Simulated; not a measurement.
# Pb2Ti2O6, PBE: a self-consistent calculation at fixed positions

Program: an electronic-structure code (development build), plane waves with its own PAW datasets. The cell matches entry 2107529 of the Crystallography Open Database, at 1.001 times its volume per atom.

## Input

Lengths are in Å, energies in eV and positions fractional. Keys for the starting density, mixing and convergence are left out.

```yaml
crystal:
  lattice:
    - [3.96457029, 3.96457029, 0.0]
    - [3.96457029, -3.96457029, 0.0]
    - [0.0, 0.0, 3.96457029]
  atoms:
    - { symbol: Pb, position: [0.0, 0.0, 0.0] }
    - { symbol: Pb, position: [0.5, 0.5, 0.0] }
    - { symbol: Ti, position: [0.0, 0.5, 0.5] }
    - { symbol: Ti, position: [0.5, 0.0, 0.5] }
    - { symbol: O, position: [0.25, 0.75, 0.5] }
    - { symbol: O, position: [0.75, 0.25, 0.5] }
    - { symbol: O, position: [0.25, 0.25, 0.5] }
    - { symbol: O, position: [0.75, 0.75, 0.5] }
    - { symbol: O, position: [0.0, 0.5, 0.0] }
    - { symbol: O, position: [0.5, 0.0, 0.0] }
kpoints:
  mp_grid: { grid: [3, 3, 5], shift: [0.5, 0.5, 0.0] }
magnetization:
  spin_polarized: false
scf:
  occupations: { method: fermi_dirac }
hamiltonian:
  pseudopotentials: { kind: paw }
  xc: pbe
basis:
  ecutwfc: 420
```

## Result

- Free energy: -32224.6718 eV per cell, -3222.4672 eV per atom (its zero depends on the PAW datasets)
- Energy extrapolated to zero smearing: -32224.6717 eV per cell
- Valence electrons: 88
- k-points at the start of the run: 9
- Spin: not polarised

Electrons near each atom are the smooth valence density's integral over a sphere (radii in Å: Pb 1.40, Ti 1.40, O 0.95). The spheres may overlap, only waves up to 11 Å⁻¹ are summed, and the values aren't ionic charges.

| Atom | Electrons |
|---|---|
| Pb 1 | 11.77 |
| Pb 2 | 11.77 |
| Ti 3 | 11.80 |
| Ti 4 | 11.80 |
| O 5 | 5.68 |
| O 6 | 5.68 |
| O 7 | 5.68 |
| O 8 | 5.68 |
| O 9 | 5.68 |
| O 10 | 5.68 |

Long-wave Fourier components of the smooth valence density, as its integral over the cell times exp(-iG·r), in electrons:

| h k l | d, Å | Re | Im |
|---|---|---|---|
| 0 0 1 | 3.965 | -8.72 | 0.00 |
| 1 1 0 | 3.965 | -8.72 | 0.00 |
| 1 -1 0 | 3.965 | -8.72 | 0.00 |
| 0 2 0 | 2.803 | 18.8 | 0.00 |
| 1 1 1 | 2.803 | 18.8 | 0.00 |
| 1 1 -1 | 2.803 | 18.8 | 0.00 |
| 1 -1 1 | 2.803 | 18.8 | 0.00 |
| 1 -1 -1 | 2.803 | 18.8 | 0.00 |
| 2 0 0 | 2.803 | 18.8 | 0.00 |
| 0 2 1 | 2.289 | 21.0 | 0.00 |
| 0 2 -1 | 2.289 | 21.0 | 0.00 |
| 2 0 1 | 2.289 | 21.0 | 0.00 |
| 2 0 -1 | 2.289 | 21.0 | 0.00 |
| 0 0 2 | 1.982 | 35.8 | 0.00 |

This state isn't known to be the ground state.
